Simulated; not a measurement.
# Br6Ir2, PBEsol: a self-consistent calculation at fixed positions

Program: an electronic-structure code (development build), plane waves with its own PAW datasets. The cell is a slab in vacuum. It was generated, and needn't be a real material.

## Input

Lengths are in Å, energies in eV and positions fractional. Keys for the starting density, mixing and convergence are left out.

```yaml
crystal:
  lattice:
    - [6.04113, 0.0, 0.0]
    - [-1.429329, -10.600575, 0.0]
    - [0.0, 0.0, 21.3791848]
  atoms:
    - { symbol: Br, position: [0.200753, 0.859989, 0.46375704] }
    - { symbol: Br, position: [0.001617, 0.561539, 0.54694203] }
    - { symbol: Br, position: [0.505746, 0.412497, 0.49484783] }
    - { symbol: Br, position: [0.277363, 0.131133, 0.55584407] }
    - { symbol: Ir, position: [0.593985, 0.207903, 0.50714022] }
    - { symbol: Ir, position: [0.099683, 0.088338, 0.45972844] }
    - { symbol: Br, position: [0.957782, 0.27773, 0.44415593] }
    - { symbol: Br, position: [0.756111, 0.01367, 0.51047343] }
kpoints:
  mp_grid: { grid: [3, 2, 1], shift: [0.5, 0.5, 0.0] }
magnetization:
  spin_polarized: false
scf:
  occupations: { method: fermi_dirac }
hamiltonian:
  pseudopotentials: { kind: paw }
  xc: pbesol
basis:
  ecutwfc: 420
efield:
  axis: 3
  dipole_correction: true
```

## Result

- Free energy: -40013.3064 eV per cell, -5001.6633 eV per atom (its zero depends on the PAW datasets)
- Energy extrapolated to zero smearing: -40013.1433 eV per cell
- Valence electrons: 76
- k-points at the start of the run: 3
- Spin: not polarised

Electrons near each atom are the smooth valence density's integral over a sphere (radii in Å: Br 1.40, Ir 1.40). The spheres may overlap, only waves up to 11 Å⁻¹ are summed, and the values aren't ionic charges.

| Atom | Electrons |
|---|---|
| Br 1 | 5.96 |
| Br 2 | 5.82 |
| Br 3 | 6.06 |
| Br 4 | 6.41 |
| Ir 5 | 16.08 |
| Ir 6 | 15.99 |
| Br 7 | 6.18 |
| Br 8 | 6.20 |

Long-wave Fourier components of the smooth valence density, as the integral over the cell of the density times exp(-iG·r), in electrons:

| h k l | d, Å | Re | Im |
|---|---|---|---|
| 0 0 1 | 21.379 | -72.9 | -2.75 |
| 0 0 2 | 10.690 | 64.4 | 5.17 |
| 0 1 0 | 10.601 | 20.0 | -31.5 |
| 0 1 1 | 9.497 | -21.0 | 26.9 |
| 0 1 -1 | 9.497 | -17.7 | 33.9 |
| 0 1 2 | 7.527 | 20.3 | -20.8 |
| 0 1 -2 | 7.527 | 14.4 | -33.9 |
| 0 0 3 | 7.126 | -52.3 | -6.99 |
| 1 0 0 | 5.987 | 6.10 | -4.06 |
| 0 1 3 | 5.914 | -18.0 | 14.1 |
| 0 1 -3 | 5.914 | -10.6 | 31.7 |
| 1 0 1 | 5.765 | -6.78 | -0.68 |
| 1 0 -1 | 5.765 | -3.40 | 7.46 |
| 1 -1 0 | 5.540 | 0.46 | -14.1 |

This state isn't known to be the ground state.
